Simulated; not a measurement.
# Ni4Dy4, PBE: a self-consistent calculation at fixed positions

Program: an electronic-structure code (development build), plane waves with its own PAW datasets. The cell is strained, with displaced atoms. It was generated, and needn't be a real material.

## Input

Lengths are in Å, energies in eV and positions fractional. Keys for the starting density, mixing and convergence are left out.

```yaml
crystal:
  lattice:
    - [6.873048, 0.029244, 0.002798]
    - [0.017347, 4.103091, -0.050915]
    - [0.002165, -0.066421, 5.29653]
  atoms:
    - { symbol: Ni, position: [0.034282, 0.255031, 0.593368] }
    - { symbol: Ni, position: [0.478476, 0.716384, 0.043773] }
    - { symbol: Ni, position: [0.534608, 0.248724, 0.867726] }
    - { symbol: Ni, position: [0.949927, 0.716089, 0.36389] }
    - { symbol: Dy, position: [0.203517, 0.306406, 0.10984] }
    - { symbol: Dy, position: [0.290739, 0.772666, 0.632534] }
    - { symbol: Dy, position: [0.657315, 0.229093, 0.349609] }
    - { symbol: Dy, position: [0.829754, 0.7214, 0.880316] }
kpoints:
  mp_grid: { grid: [3, 5, 4], shift: [0.0, 0.5, 0.0] }
magnetization:
  spin_polarized: false
scf:
  occupations: { method: fermi_dirac }
  lower_state_search: "off"
hamiltonian:
  pseudopotentials: { kind: paw }
  xc: pbe
basis:
  ecutwfc: 420
```

## Result

- Free energy: -65767.6456 eV per cell, -8220.9557 eV per atom (its zero depends on the PAW datasets)
- Energy extrapolated to zero smearing: -65766.1316 eV per cell
- Valence electrons: 152
- k-points at the start of the run: 31
- Spin: not polarised

Electrons near each atom are the smooth valence density's integral over a sphere (radii in Å: Ni 1.38, Dy 1.40). The spheres may overlap, only waves up to 11 Å⁻¹ are summed, and the values aren't ionic charges.

| Atom | Electrons |
|---|---|
| Ni 1 | 17.74 |
| Ni 2 | 18.06 |
| Ni 3 | 17.97 |
| Ni 4 | 17.74 |
| Dy 5 | 18.10 |
| Dy 6 | 18.11 |
| Dy 7 | 17.98 |
| Dy 8 | 18.06 |

Long-wave Fourier components of the smooth valence density, as its integral over the cell times exp(-iG·r), in electrons:

| h k l | d, Å | Re | Im |
|---|---|---|---|
| 1 0 0 | 6.873 | -1.29 | -0.84 |
| 0 0 1 | 5.295 | 6.53 | 3.96 |
| 1 0 1 | 4.197 | -25.6 | -2.71 |
| 1 0 -1 | 4.193 | -36.2 | 4.39 |
| 0 1 0 | 4.102 | -10.7 | 0.00 |
| 1 1 0 | 3.536 | -6.74 | 8.07 |
| 1 -1 0 | 3.509 | -2.45 | -4.73 |
| 2 0 0 | 3.436 | 15.4 | -1.67 |
| 0 1 -1 | 3.283 | -3.01 | 1.06 |
| 0 1 1 | 3.204 | -12.9 | 9.42 |
| 1 1 -1 | 2.969 | -29.1 | -2.93 |
| 1 -1 1 | 2.955 | 26.4 | 2.21 |
| 1 1 1 | 2.912 | -7.07 | 6.66 |
| 1 -1 -1 | 2.896 | 24.9 | 6.00 |

This state isn't known to be the ground state.
